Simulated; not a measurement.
# W2P2, a composed functional: a self-consistent calculation at fixed positions

Program: an electronic-structure code (development build), plane waves with its own PAW datasets. The cell is a known structure type with other elements put in, at an estimated volume. It was generated, and needn't be a real material.

## Input

Lengths are in Å, energies in eV and positions fractional. Keys for the starting density, mixing and convergence are left out.

```yaml
crystal:
  lattice:
    - [0.0, 3.349803, 0.0]
    - [3.349803, 0.0, 0.0]
    - [1.674901, 1.674901, -5.728866]
  atoms:
    - { symbol: W, position: [0.0, 0.0, 0.0] }
    - { symbol: W, position: [0.75, 0.25, 0.5] }
    - { symbol: P, position: [0.5, 0.5, 0.0] }
    - { symbol: P, position: [0.25, 0.75, 0.5] }
kpoints:
  mp_grid: { grid: [6, 6, 3], shift: [0.5, 0.5, 0.5] }
magnetization:
  spin_polarized: false
scf:
  occupations: { method: fermi_dirac }
  lower_state_search: "off"
hamiltonian:
  pseudopotentials: { kind: paw }
  xc: { exchange: { rpbe: 0.51, slater: 0.49 }, correlation: pbe }
basis:
  ecutwfc: 420
```

## Result

- Free energy: -21917.5125 eV per cell, -5479.3781 eV per atom (its zero depends on the PAW datasets)
- Energy extrapolated to zero smearing: -21917.4806 eV per cell
- Valence electrons: 38
- k-points at the start of the run: 33
- Spin: not polarised

Electrons near each atom are the smooth valence density's integral over a sphere (radii in Å: W 1.40, P 1.39). The spheres may overlap, only waves up to 11 Å⁻¹ are summed, and the values aren't ionic charges.

| Atom | Electrons |
|---|---|
| W 1 | 12.59 |
| W 2 | 12.59 |
| P 3 | 5.13 |
| P 4 | 5.13 |

Long-wave Fourier components of the smooth valence density, as its integral over the cell times exp(-iG·r), in electrons:

| h k l | d, Å | Re | Im |
|---|---|---|---|
| 0 1 0 | 3.215 | 5.87 | -5.87 |
| 1 0 0 | 3.215 | 5.87 | 5.87 |
| 0 1 1 | 3.215 | 5.88 | 5.88 |
| 1 0 1 | 3.215 | 5.88 | -5.88 |
| 0 0 2 | 2.864 | 17.0 | 0.00 |
| 0 1 2 | 2.518 | 4.71 | -4.71 |
| 0 1 -1 | 2.518 | 4.71 | 4.71 |
| 1 0 2 | 2.518 | 4.71 | 4.71 |
| 1 0 -1 | 2.518 | 4.71 | -4.71 |
| 1 -1 1 | 2.189 | 10.3 | 0.00 |
| 1 -1 -1 | 2.189 | 10.3 | 0.00 |
| 1 1 0 | 2.189 | 10.3 | 0.00 |
| 1 1 2 | 2.189 | 10.3 | 0.00 |
| 0 1 3 | 1.891 | 3.25 | 3.25 |

This state isn't known to be the ground state.
